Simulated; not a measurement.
# CsHgCl3, r2SCAN: a self-consistent calculation at fixed positions

Program: an electronic-structure code (development build), plane waves with its own PAW datasets. The cell is strained, with displaced atoms. It was generated, and needn't be a real material.

## Input

Lengths are in Å, energies in eV and positions fractional. Keys for the starting density, mixing and convergence are left out.

```yaml
crystal:
  lattice:
    - [5.414915, -0.043734, -0.04907]
    - [-0.043734, 5.408066, 0.046041]
    - [-0.04907, 0.046041, 5.353041]
  atoms:
    - { symbol: Cs, position: [0.992758, 0.998053, 0.046374] }
    - { symbol: Hg, position: [0.499648, 0.570588, 0.479266] }
    - { symbol: Cl, position: [0.95152, 0.478552, 0.525923] }
    - { symbol: Cl, position: [0.479061, 0.029856, 0.46005] }
    - { symbol: Cl, position: [0.486798, 0.560754, 0.016512] }
kpoints:
  mp_grid: { grid: [4, 4, 4], shift: [0.5, 0.0, 0.5] }
magnetization:
  spin_polarized: false
scf:
  occupations: { method: gaussian, width: 0.0146 }
  lower_state_search: "off"
hamiltonian:
  pseudopotentials: { kind: paw }
  xc: r2scan
basis:
  ecutwfc: 500
```

## Result

- Free energy: -22771.1081 eV per cell, -4554.2216 eV per atom (its zero depends on the PAW datasets)
- Energy extrapolated to zero smearing: -22771.1081 eV per cell
- Valence electrons: 50
- k-points at the start of the run: 32
- Spin: not polarised

Electrons near each atom are the smooth valence density's integral over a sphere (radii in Å: Cs 1.40, Hg 1.40, Cl 1.28). The spheres may overlap, only waves up to 11 Å⁻¹ are summed, and the values aren't ionic charges.

| Atom | Electrons |
|---|---|
| Cs 1 | 6.68 |
| Hg 2 | 18.45 |
| Cl 3 | 6.20 |
| Cl 4 | 6.22 |
| Cl 5 | 6.23 |

Long-wave Fourier components of the smooth valence density, as its integral over the cell times exp(-iG·r), in electrons:

| h k l | d, Å | Re | Im |
|---|---|---|---|
| 1 0 0 | 5.414 | -16.7 | 0.75 |
| 0 1 0 | 5.407 | -14.5 | 7.62 |
| 0 0 1 | 5.352 | -16.3 | -5.03 |
| 1 -1 0 | 3.857 | 12.8 | 6.31 |
| 1 0 -1 | 3.841 | 14.6 | -3.95 |
| 0 1 1 | 3.836 | 14.1 | -3.99 |
| 1 1 0 | 3.796 | 13.1 | -9.07 |
| 1 0 1 | 3.772 | 13.7 | 2.02 |
| 0 1 -1 | 3.772 | 12.1 | -2.06 |
| 1 -1 -1 | 3.166 | 1.33 | 0.57 |
| 1 1 -1 | 3.097 | 2.39 | 8.31 |
| 1 1 1 | 3.095 | 1.42 | 3.47 |
| 1 -1 1 | 3.092 | 2.57 | -4.47 |
| 2 0 0 | 2.707 | 22.0 | 3.25 |

This state isn't known to be the ground state.
